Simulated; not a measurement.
# Te2IRb, LDA: a self-consistent calculation at fixed positions

Program: an electronic-structure code (development build), plane waves with its own PAW datasets. The cell is a known structure type with other elements put in, then strained and with its atoms displaced. It was generated, and needn't be a real material.

## Input

Lengths are in Å, energies in eV and positions fractional. Keys for the starting density, mixing and convergence are left out.

```yaml
crystal:
  lattice:
    - [4.948019, 0.110087, -0.050624]
    - [-2.378671, 4.150271, 0.078181]
    - [-2.53532, 1.458986, 8.896229]
  atoms:
    - { symbol: Te, position: [0.286424, 0.78901, 0.782474] }
    - { symbol: Te, position: [0.73686, 0.280928, 0.201857] }
    - { symbol: I, position: [0.971353, 0.961537, 0.004771] }
    - { symbol: Rb, position: [0.518945, 0.523655, 0.491301] }
kpoints:
  mp_grid: { grid: [4, 4, 2], shift: [0.5, 0.0, 0.0] }
magnetization:
  spin_polarized: false
scf:
  occupations: { method: methfessel_paxton, width: 0.0102 }
  lower_state_search: "off"
hamiltonian:
  pseudopotentials: { kind: paw }
  xc: lda
basis:
  ecutwfc: 420
```

## Result

- Free energy: -24180.3412 eV per cell, -6045.0853 eV per atom (its zero depends on the PAW datasets)
- Energy extrapolated to zero smearing: -24180.3411 eV per cell
- Valence electrons: 58
- k-points at the start of the run: 16
- Spin: not polarised

Electrons near each atom are the smooth valence density's integral over a sphere (radii in Å: Te 1.40, I 1.40, Rb 1.40). The spheres may overlap, only waves up to 11 Å⁻¹ are summed, and the values aren't ionic charges.

| Atom | Electrons |
|---|---|
| Te 1 | 13.95 |
| Te 2 | 13.96 |
| I 3 | 14.85 |
| Rb 4 | 7.43 |

Long-wave Fourier components of the smooth valence density, as its integral over the cell times exp(-iG·r), in electrons:

| h k l | d, Å | Re | Im |
|---|---|---|---|
| 0 0 1 | 8.850 | 15.3 | -0.51 |
| 0 0 2 | 4.425 | -2.43 | -2.22 |
| 1 0 0 | 4.287 | 3.03 | 3.18 |
| 1 -1 -1 | 4.148 | 3.93 | -0.48 |
| 1 0 -1 | 4.138 | -5.41 | 4.49 |
| 0 1 0 | 4.133 | 7.06 | 3.61 |
| 0 1 1 | 4.035 | -4.37 | 5.86 |
| 1 -1 0 | 3.951 | -4.85 | -3.93 |
| 1 0 1 | 3.628 | 36.4 | 0.88 |
| 1 -1 -2 | 3.587 | 36.5 | 0.56 |
| 0 1 -1 | 3.509 | 35.7 | -3.48 |
| 1 0 -2 | 3.373 | -0.89 | 4.88 |
| 0 1 2 | 3.337 | -4.20 | 3.41 |
| 1 -1 1 | 3.235 | -1.22 | -2.84 |

This state isn't known to be the ground state.
